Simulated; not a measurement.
# Sb2Sc2, r2SCAN: a self-consistent calculation at fixed positions

Program: an electronic-structure code (development build), plane waves with its own PAW datasets. The cell is strained, with displaced atoms. It was generated, and needn't be a real material.

## Input

Lengths are in Å, energies in eV and positions fractional. Keys for the starting density, mixing and convergence are left out.

```yaml
crystal:
  lattice:
    - [-2.865893, 5.782552, 2.865661]
    - [2.877959, -0.004769, 2.887266]
    - [2.886954, 2.908689, -0.013765]
  atoms:
    - { symbol: Sb, position: [0.252477, 0.817485, 0.489856] }
    - { symbol: Sb, position: [0.726062, 0.258736, 0.516496] }
    - { symbol: Sc, position: [0.001149, 0.956122, 0.068242] }
    - { symbol: Sc, position: [0.498255, 0.539427, 0.008195] }
kpoints:
  mp_grid: { grid: [3, 5, 5], shift: [0.5, 0.0, 0.0] }
magnetization:
  spin_polarized: false
scf:
  occupations: { method: gaussian, width: 0.0116 }
  lower_state_search: "off"
hamiltonian:
  pseudopotentials: { kind: paw }
  xc: r2scan
basis:
  ecutwfc: 500
```

## Result

- Free energy: -17283.4322 eV per cell, -4320.8580 eV per atom (its zero depends on the PAW datasets)
- Energy extrapolated to zero smearing: -17283.4322 eV per cell
- Valence electrons: 52
- k-points at the start of the run: 38
- Spin: not polarised

Electrons near each atom are the smooth valence density's integral over a sphere (radii in Å: Sb 1.40, Sc 1.40). The spheres may overlap, only waves up to 11 Å⁻¹ are summed, and the values aren't ionic charges.

| Atom | Electrons |
|---|---|
| Sb 1 | 13.43 |
| Sb 2 | 13.41 |
| Sc 3 | 9.49 |
| Sc 4 | 9.59 |

Long-wave Fourier components of the smooth valence density, as the integral over the cell of the density times exp(-iG·r), in electrons:

| h k l | d, Å | Re | Im |
|---|---|---|---|
| 1 0 0 | 6.646 | -2.21 | -0.32 |
| 1 0 1 | 3.509 | -0.71 | -2.73 |
| 0 1 0 | 3.490 | 3.52 | 2.82 |
| 0 1 1 | 3.477 | -1.76 | 1.54 |
| 0 0 1 | 3.353 | -6.41 | -2.84 |
| 1 -1 0 | 3.339 | -5.32 | -6.06 |
| 1 1 1 | 3.332 | -5.52 | 0.61 |
| 2 0 0 | 3.323 | -5.37 | -2.54 |
| 2 0 1 | 2.901 | 28.7 | -0.80 |
| 1 1 0 | 2.889 | 28.1 | -2.67 |
| 1 -1 -1 | 2.879 | 28.0 | 8.25 |
| 1 0 -1 | 2.654 | 2.14 | 2.21 |
| 2 -1 0 | 2.649 | -0.34 | -3.26 |
| 2 1 1 | 2.647 | 4.29 | 0.09 |

This state isn't known to be the ground state.
